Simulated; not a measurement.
# Tl2Br2, a composed functional: a self-consistent calculation at fixed positions

Program: an electronic-structure code (development build), plane waves with its own PAW datasets. The cell is strained, with displaced atoms. It was generated, and needn't be a real material.

## Input

Lengths are in Å, energies in eV and positions fractional. Keys for the starting density, mixing and convergence are left out.

```yaml
crystal:
  lattice:
    - [8.227428, 0.060108, -0.04732]
    - [0.030054, 4.053673, -0.043322]
    - [-0.02366, -0.043322, 4.057399]
  atoms:
    - { symbol: Tl, position: [0.005313, 0.012003, 0.035621] }
    - { symbol: Tl, position: [0.477489, 0.962154, 0.963126] }
    - { symbol: Br, position: [0.232862, 0.495233, 0.531806] }
    - { symbol: Br, position: [0.761217, 0.506539, 0.564559] }
kpoints:
  mp_grid: { grid: [3, 5, 5], shift: [0.5, 0.5, 0.0] }
magnetization:
  spin_polarized: false
scf:
  occupations: { method: fermi_dirac }
  lower_state_search: "off"
hamiltonian:
  pseudopotentials: { kind: paw }
  xc:
    exchange: { pbe: { weight: 1.0, kappa: 0.612, mu: 0.2437 } }
    correlation: pbe
basis:
  ecutwfc: 420
```

## Result

- Free energy: -28533.0406 eV per cell, -7133.2602 eV per atom (its zero depends on the PAW datasets)
- Energy extrapolated to zero smearing: -28533.0406 eV per cell
- Valence electrons: 40
- k-points at the start of the run: 38
- Spin: not polarised

Electrons near each atom are the smooth valence density's integral over a sphere (radii in Å: Tl 1.40, Br 1.40). The spheres may overlap, only waves up to 11 Å⁻¹ are summed, and the values aren't ionic charges.

| Atom | Electrons |
|---|---|
| Tl 1 | 11.11 |
| Tl 2 | 11.10 |
| Br 3 | 6.02 |
| Br 4 | 6.00 |

Long-wave Fourier components of the smooth valence density, as its integral over the cell times exp(-iG·r), in electrons:

| h k l | d, Å | Re | Im |
|---|---|---|---|
| 1 0 0 | 8.226 | 1.25 | -1.98 |
| 2 0 0 | 4.113 | 8.75 | 1.57 |
| 0 0 1 | 4.056 | 8.96 | 2.66 |
| 0 1 0 | 4.053 | 8.69 | 1.47 |
| 1 1 0 | 3.657 | -0.41 | -3.96 |
| 1 0 -1 | 3.655 | 0.01 | 2.31 |
| 1 0 1 | 3.622 | -1.11 | -4.65 |
| 1 -1 0 | 3.615 | -0.36 | 1.09 |
| 2 1 0 | 2.908 | 17.7 | 2.53 |
| 2 0 -1 | 2.905 | 18.3 | 3.19 |
| 0 1 -1 | 2.898 | 18.4 | 2.60 |
| 2 0 1 | 2.872 | 16.9 | 0.01 |
| 2 -1 0 | 2.866 | 18.3 | 0.57 |
| 0 1 1 | 2.837 | 16.8 | -0.54 |

This state isn't known to be the ground state.
